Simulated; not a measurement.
# O8Co2Mn2, r2SCAN: a self-consistent calculation at fixed positions

Program: an electronic-structure code (development build), plane waves with its own PAW datasets. The cell is a known structure type with other elements put in, at an estimated volume. It was generated, and needn't be a real material.

## Input

Lengths are in Å, energies in eV and positions fractional. Keys for the starting density, mixing and convergence are left out.

```yaml
crystal:
  lattice:
    - [0.0, 3.63690734, 0.0]
    - [6.07094334, -1.81845367, 0.0]
    - [1.94986569, 0.0, -6.03690503]
  atoms:
    - { symbol: O, position: [0.11344, 0.27468, 0.4853] }
    - { symbol: O, position: [0.83876, 0.72532, 0.5147] }
    - { symbol: O, position: [0.25313, 0.51886, 0.8539] }
    - { symbol: O, position: [0.73427, 0.48114, 0.1461] }
    - { symbol: Co, position: [0.10317, 0.20634, 0.76946] }
    - { symbol: Co, position: [0.89683, 0.79366, 0.23054] }
    - { symbol: O, position: [0.37116, 0.72492, 0.201] }
    - { symbol: O, position: [0.64624, 0.27508, 0.799] }
    - { symbol: O, position: [0.08013, 0.10966, 0.1391] }
    - { symbol: O, position: [0.97047, 0.89034, 0.8609] }
    - { symbol: Mn, position: [0.20479, 0.39422, 0.18645] }
    - { symbol: Mn, position: [0.81057, 0.60578, 0.81355] }
kpoints:
  mp_grid: { grid: [5, 3, 3], shift: [0.5, 0.0, 0.5] }
magnetization:
  spin_polarized: false
scf:
  occupations: { method: fermi_dirac }
  lower_state_search: "off"
hamiltonian:
  pseudopotentials: { kind: paw }
  xc: r2scan
basis:
  ecutwfc: 500
```

## Result

- Free energy: -22610.6360 eV per cell, -1884.2197 eV per atom (its zero depends on the PAW datasets)
- Energy extrapolated to zero smearing: -22610.3699 eV per cell
- Valence electrons: 112
- k-points at the start of the run: 23
- Spin: not polarised

Electrons near each atom are the smooth valence density's integral over a sphere (radii in Å: O 0.95, Co 1.39, Mn 1.40). The spheres may overlap, only waves up to 11 Å⁻¹ are summed, and the values aren't ionic charges.

| Atom | Electrons |
|---|---|
| O 1 | 5.64 |
| O 2 | 5.64 |
| O 3 | 5.75 |
| O 4 | 5.75 |
| Co 5 | 17.79 |
| Co 6 | 17.79 |
| O 7 | 5.64 |
| O 8 | 5.64 |
| O 9 | 5.62 |
| O 10 | 5.62 |
| Mn 11 | 15.82 |
| Mn 12 | 15.82 |

Long-wave Fourier components of the smooth valence density, as its integral over the cell times exp(-iG·r), in electrons:

| h k l | d, Å | Re | Im |
|---|---|---|---|
| 0 0 1 | 6.037 | 20.3 | 0.00 |
| 0 1 0 | 5.777 | -18.3 | 0.00 |
| 0 1 1 | 5.014 | 10.0 | 0.00 |
| 0 1 -1 | 3.651 | -21.5 | 0.00 |
| 1 0 0 | 3.469 | 36.3 | -0.52 |
| 1 -1 0 | 3.469 | 36.3 | -0.52 |
| 1 0 1 | 3.135 | -2.91 | 0.03 |
| 1 -1 -1 | 3.135 | -2.91 | 0.03 |
| 0 1 2 | 3.094 | 2.51 | 0.00 |
| 0 0 2 | 3.018 | -40.7 | 0.00 |
| 0 2 1 | 2.988 | 34.9 | 0.00 |
| 1 0 -1 | 2.895 | 7.51 | -3.43 |
| 1 -1 1 | 2.895 | 7.51 | -3.43 |
| 0 2 0 | 2.889 | -22.3 | 0.00 |

This state isn't known to be the ground state.
